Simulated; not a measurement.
# Si3O6B, PBE: a self-consistent calculation at fixed positions

Program: an electronic-structure code (development build), plane waves with its own PAW datasets. The cell is a crystal's, with a point defect. It was generated, and needn't be a real material.

## Input

Lengths are in Å, energies in eV and positions fractional. Keys for the starting density, mixing and convergence are left out.

```yaml
crystal:
  lattice:
    - [5.082972, 0.027259, -0.003133]
    - [-2.517879, 4.378561, -0.007579]
    - [-0.003422, -0.011534, 5.617006]
  atoms:
    - { symbol: Si, position: [0.53056, 0.012779, 0.037414] }
    - { symbol: Si, position: [0.529584, 0.516589, 0.36724] }
    - { symbol: Si, position: [0.997047, 0.488695, 0.678765] }
    - { symbol: O, position: [0.424056, 0.226983, 0.167264] }
    - { symbol: O, position: [0.20234, 0.426469, 0.467132] }
    - { symbol: O, position: [0.815611, 0.185274, 0.814478] }
    - { symbol: O, position: [0.602474, 0.786559, 0.169604] }
    - { symbol: O, position: [0.790792, 0.564403, 0.487489] }
    - { symbol: O, position: [0.196725, 0.790061, 0.8632] }
    - { symbol: B, position: [0.994423, 0.514461, 0.120546] }
kpoints:
  mp_grid: { grid: [4, 4, 3], shift: [0.5, 0.0, 0.5] }
magnetization:
  spin_polarized: false
scf:
  occupations: { method: fermi_dirac }
  lower_state_search: "off"
hamiltonian:
  pseudopotentials: { kind: paw }
  xc: pbe
basis:
  ecutwfc: 420
```

## Result

- Free energy: -5467.7385 eV per cell, -546.7738 eV per atom (its zero depends on the PAW datasets)
- Energy extrapolated to zero smearing: -5467.6731 eV per cell
- Valence electrons: 51
- k-points at the start of the run: 24
- Spin: not polarised

Electrons near each atom are the smooth valence density's integral over a sphere (radii in Å: Si 1.40, O 0.95, B 1.15). The spheres may overlap, only waves up to 11 Å⁻¹ are summed, and the values aren't ionic charges.

| Atom | Electrons |
|---|---|
| Si 1 | 6.53 |
| Si 2 | 8.16 |
| Si 3 | 6.76 |
| O 4 | 5.93 |
| O 5 | 5.93 |
| O 6 | 5.93 |
| O 7 | 6.00 |
| O 8 | 6.13 |
| O 9 | 5.83 |
| B 10 | 2.32 |

Long-wave Fourier components of the smooth valence density, as its integral over the cell times exp(-iG·r), in electrons:

| h k l | d, Å | Re | Im |
|---|---|---|---|
| 0 0 1 | 5.617 | 1.71 | -3.98 |
| 1 0 0 | 4.420 | -1.97 | 1.52 |
| 0 1 0 | 4.392 | -8.05 | -0.14 |
| 1 -1 0 | 4.379 | -6.28 | 0.69 |
| 1 0 -1 | 3.479 | -4.32 | -12.0 |
| 1 0 1 | 3.468 | -4.99 | 10.2 |
| 0 1 -1 | 3.467 | 12.2 | -1.65 |
| 1 -1 1 | 3.455 | -7.32 | -10.4 |
| 0 1 1 | 3.453 | 13.1 | 4.24 |
| 1 -1 -1 | 3.452 | -5.30 | 9.69 |
| 0 0 2 | 2.808 | 0.15 | 0.91 |
| 1 1 0 | 2.549 | -3.79 | 0.54 |
| 2 -1 0 | 2.541 | -6.59 | 1.81 |
| 1 -2 0 | 2.525 | -2.76 | 1.55 |

This state isn't known to be the ground state.
